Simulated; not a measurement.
# O8S2Cd2, a composed functional: a self-consistent calculation at fixed positions

Program: an electronic-structure code (development build), plane waves with its own PAW datasets. The cell is strained, with displaced atoms. It was generated, and needn't be a real material.

## Input

Lengths are in Å, energies in eV and positions fractional. Keys for the starting density, mixing and convergence are left out.

```yaml
crystal:
  lattice:
    - [4.761174, -0.04527, 0.006177]
    - [-0.045472, 4.817139, 0.002636]
    - [0.008622, 0.003663, 6.628559]
  atoms:
    - { symbol: O, position: [0.365358, 0.669325, 0.995096] }
    - { symbol: O, position: [0.639074, 0.173632, 0.505528] }
    - { symbol: S, position: [0.667089, 0.727967, 0.995855] }
    - { symbol: S, position: [0.324365, 0.236725, 0.504368] }
    - { symbol: O, position: [0.690044, 0.041934, 0.001862] }
    - { symbol: O, position: [0.291108, 0.536074, 0.498273] }
    - { symbol: Cd, position: [0.136168, 0.250125, 0.995219] }
    - { symbol: Cd, position: [0.860905, 0.757022, 0.497252] }
    - { symbol: O, position: [0.809278, 0.612238, 0.175388] }
    - { symbol: O, position: [0.806059, 0.595807, 0.824134] }
    - { symbol: O, position: [0.198243, 0.091506, 0.676817] }
    - { symbol: O, position: [0.195863, 0.102957, 0.318738] }
kpoints:
  mp_grid: { grid: [4, 4, 3], shift: [0.5, 0.0, 0.5] }
magnetization:
  spin_polarized: false
scf:
  occupations: { method: fermi_dirac }
  lower_state_search: "off"
hamiltonian:
  pseudopotentials: { kind: paw }
  xc: { exchange: pbe, correlation: pbe }
basis:
  ecutwfc: 420
```

## Result

- Free energy: -22848.4950 eV per cell, -1904.0412 eV per atom (its zero depends on the PAW datasets)
- Energy extrapolated to zero smearing: -22848.4950 eV per cell
- Valence electrons: 100
- k-points at the start of the run: 24
- Spin: not polarised

Electrons near each atom are the smooth valence density's integral over a sphere (radii in Å: O 0.95, S 1.32, Cd 1.40). The spheres may overlap, only waves up to 11 Å⁻¹ are summed, and the values aren't ionic charges.

| Atom | Electrons |
|---|---|
| O 1 | 5.96 |
| O 2 | 5.86 |
| S 3 | 10.13 |
| S 4 | 9.95 |
| O 5 | 5.88 |
| O 6 | 5.96 |
| Cd 7 | 18.50 |
| Cd 8 | 18.49 |
| O 9 | 5.94 |
| O 10 | 5.96 |
| O 11 | 5.97 |
| O 12 | 5.90 |

Long-wave Fourier components of the smooth valence density, as the integral over the cell of the density times exp(-iG·r), in electrons:

| h k l | d, Å | Re | Im |
|---|---|---|---|
| 0 0 1 | 6.628 | 0.23 | 0.63 |
| 0 1 0 | 4.816 | 0.65 | 0.04 |
| 1 0 0 | 4.761 | 14.7 | -0.06 |
| 0 1 1 | 3.899 | -2.79 | -12.7 |
| 0 1 -1 | 3.894 | -4.41 | -12.4 |
| 1 0 1 | 3.871 | 0.04 | -7.73 |
| 1 0 -1 | 3.862 | -0.88 | -7.11 |
| 1 -1 0 | 3.418 | 28.7 | -2.35 |
| 1 1 0 | 3.354 | -28.4 | -2.16 |
| 0 0 2 | 3.314 | 40.9 | 1.11 |
| 1 -1 1 | 3.039 | -2.35 | 21.4 |
| 1 -1 -1 | 3.037 | -2.24 | 22.4 |
| 1 1 1 | 2.996 | -1.42 | -22.6 |
| 1 1 -1 | 2.990 | -3.09 | -23.5 |

This state isn't known to be the ground state.
